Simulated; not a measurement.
# In6Er2, PBE: a self-consistent calculation at fixed positions

Program: an electronic-structure code (development build), plane waves with its own PAW datasets. The cell matches entry 1525489 of the Crystallography Open Database, at 1.037 times its volume per atom.

## Input

Lengths are in Å, energies in eV and positions fractional. Keys for the starting density, mixing and convergence are left out.

```yaml
crystal:
  lattice:
    - [4.60875392, 4.60875392, 0.0]
    - [0.0, 4.60875392, 4.60875392]
    - [4.60875392, 0.0, 4.60875392]
  atoms:
    - { symbol: In, position: [0.0, 0.5, 0.0] }
    - { symbol: In, position: [0.5, 0.0, 0.5] }
    - { symbol: In, position: [0.0, 0.0, 0.5] }
    - { symbol: In, position: [0.5, 0.5, 0.0] }
    - { symbol: In, position: [0.0, 0.5, 0.5] }
    - { symbol: In, position: [0.5, 0.0, 0.0] }
    - { symbol: Er, position: [0.0, 0.0, 0.0], spin: 3.0 }
    - { symbol: Er, position: [0.5, 0.5, 0.5], spin: -3.0 }
kpoints:
  mp_grid: { grid: [4, 4, 4], shift: [0.0, 0.0, 0.0] }
magnetization:
  spin_polarized: true
scf:
  occupations: { method: fermi_dirac }
hamiltonian:
  pseudopotentials: { kind: paw }
  xc: pbe
basis:
  ecutwfc: 420
```

## Result

- Free energy: -57764.8079 eV per cell, -7220.6010 eV per atom (its zero depends on the PAW datasets)
- Energy extrapolated to zero smearing: -57764.6260 eV per cell
- Valence electrons: 122
- k-points at the start of the run: 36 (the crystal's symmetry wasn't imposed)
- Spin: collinear
- Total spin moment of the cell: about 0.0 μB

Electrons near each atom are the smooth valence density's integral over a sphere (radii in Å: In 1.40, Er 1.40). The spheres may overlap, only waves up to 11 Å⁻¹ are summed, and the values aren't ionic charges. The spin moments are the program's own, from other spheres that don't overlap.

| Atom | Electrons | Spin moment, μB |
|---|---|---|
| In 1 | 11.48 | 0.00 |
| In 2 | 11.48 | 0.00 |
| In 3 | 11.48 | 0.00 |
| In 4 | 11.48 | 0.00 |
| In 5 | 11.48 | 0.00 |
| In 6 | 11.48 | 0.00 |
| Er 7 | 19.96 | 2.50 |
| Er 8 | 19.96 | -2.50 |

Long-wave Fourier components of the smooth valence density, as its integral over the cell times exp(-iG·r), in electrons:

| h k l | d, Å | Re | Im |
|---|---|---|---|
| 0 1 1 | 4.609 | 15.8 | 0.00 |
| 1 0 1 | 4.609 | 15.8 | 0.00 |
| 1 1 0 | 4.609 | 15.8 | 0.00 |
| 0 1 -1 | 3.259 | 14.1 | 0.00 |
| 1 0 -1 | 3.259 | 14.1 | 0.00 |
| 1 1 2 | 3.259 | 14.1 | 0.00 |
| 1 -1 0 | 3.259 | 14.1 | 0.00 |
| 1 2 1 | 3.259 | 14.1 | 0.00 |
| 2 1 1 | 3.259 | 14.1 | 0.00 |
| 0 0 2 | 2.661 | 66.8 | 0.00 |
| 0 2 0 | 2.661 | 66.8 | 0.00 |
| 2 0 0 | 2.661 | 66.8 | 0.00 |
| 2 2 2 | 2.661 | 66.8 | 0.00 |
| 0 2 2 | 2.304 | 57.9 | 0.00 |

This state isn't known to be the ground state. An open f shell has many self-consistent states, and a run often ends in a higher one.
